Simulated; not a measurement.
# Zn5Sm, RPBE: a self-consistent calculation at fixed positions

Program: an electronic-structure code (development build), plane waves with its own PAW datasets. The cell is a known structure type with other elements put in, then strained and with its atoms displaced. It was generated, and needn't be a real material.

## Input

Lengths are in Å, energies in eV and positions fractional. Keys for the starting density, mixing and convergence are left out.

```yaml
crystal:
  lattice:
    - [2.532056, 4.372728, -0.00863]
    - [-2.520858, 4.366262, -0.035392]
    - [0.022393, -0.021266, 4.209046]
  atoms:
    - { symbol: Zn, position: [0.340441, 0.349624, 0.007879] }
    - { symbol: Zn, position: [0.681865, 0.652538, 0.022663] }
    - { symbol: Zn, position: [0.512422, 0.463609, 0.493892] }
    - { symbol: Zn, position: [0.540783, 0.970204, 0.529696] }
    - { symbol: Zn, position: [0.016312, 0.477852, 0.498442] }
    - { symbol: Sm, position: [0.045806, 0.963933, 0.010632] }
kpoints:
  mp_grid: { grid: [4, 4, 4], shift: [0.0, 0.0, 0.5] }
magnetization:
  spin_polarized: false
scf:
  occupations: { method: fermi_dirac }
  lower_state_search: "off"
hamiltonian:
  pseudopotentials: { kind: paw }
  xc: rpbe
basis:
  ecutwfc: 420
```

## Result

- Free energy: -24873.3547 eV per cell, -4145.5591 eV per atom (its zero depends on the PAW datasets)
- Energy extrapolated to zero smearing: -24872.9911 eV per cell
- Valence electrons: 76
- k-points at the start of the run: 32
- Spin: not polarised

Electrons near each atom are the smooth valence density's integral over a sphere (radii in Å: Zn 1.40, Sm 1.40). The spheres may overlap, only waves up to 11 Å⁻¹ are summed, and the values aren't ionic charges.

| Atom | Electrons |
|---|---|
| Zn 1 | 11.68 |
| Zn 2 | 11.64 |
| Zn 3 | 11.71 |
| Zn 4 | 11.65 |
| Zn 5 | 11.69 |
| Sm 6 | 13.84 |

Long-wave Fourier components of the smooth valence density, as its integral over the cell times exp(-iG·r), in electrons:

| h k l | d, Å | Re | Im |
|---|---|---|---|
| 1 0 0 | 4.379 | -8.03 | -0.36 |
| 1 1 0 | 4.369 | -7.16 | 1.79 |
| 0 1 0 | 4.369 | -10.0 | 0.93 |
| 0 0 1 | 4.209 | 1.47 | -1.29 |
| 0 1 -1 | 3.053 | 6.78 | 1.22 |
| 1 1 -1 | 3.047 | 10.5 | 0.20 |
| 1 0 1 | 3.041 | 8.57 | -5.03 |
| 1 0 -1 | 3.028 | 8.15 | -2.78 |
| 1 1 1 | 3.016 | 8.92 | -3.06 |
| 0 1 1 | 3.010 | 7.46 | 5.85 |
| 2 1 0 | 2.526 | 13.7 | -7.14 |
| 1 -1 0 | 2.526 | 14.2 | -1.65 |
| 1 2 0 | 2.521 | 14.8 | -2.47 |
| 2 0 0 | 2.190 | 17.0 | -7.96 |

This state isn't known to be the ground state.
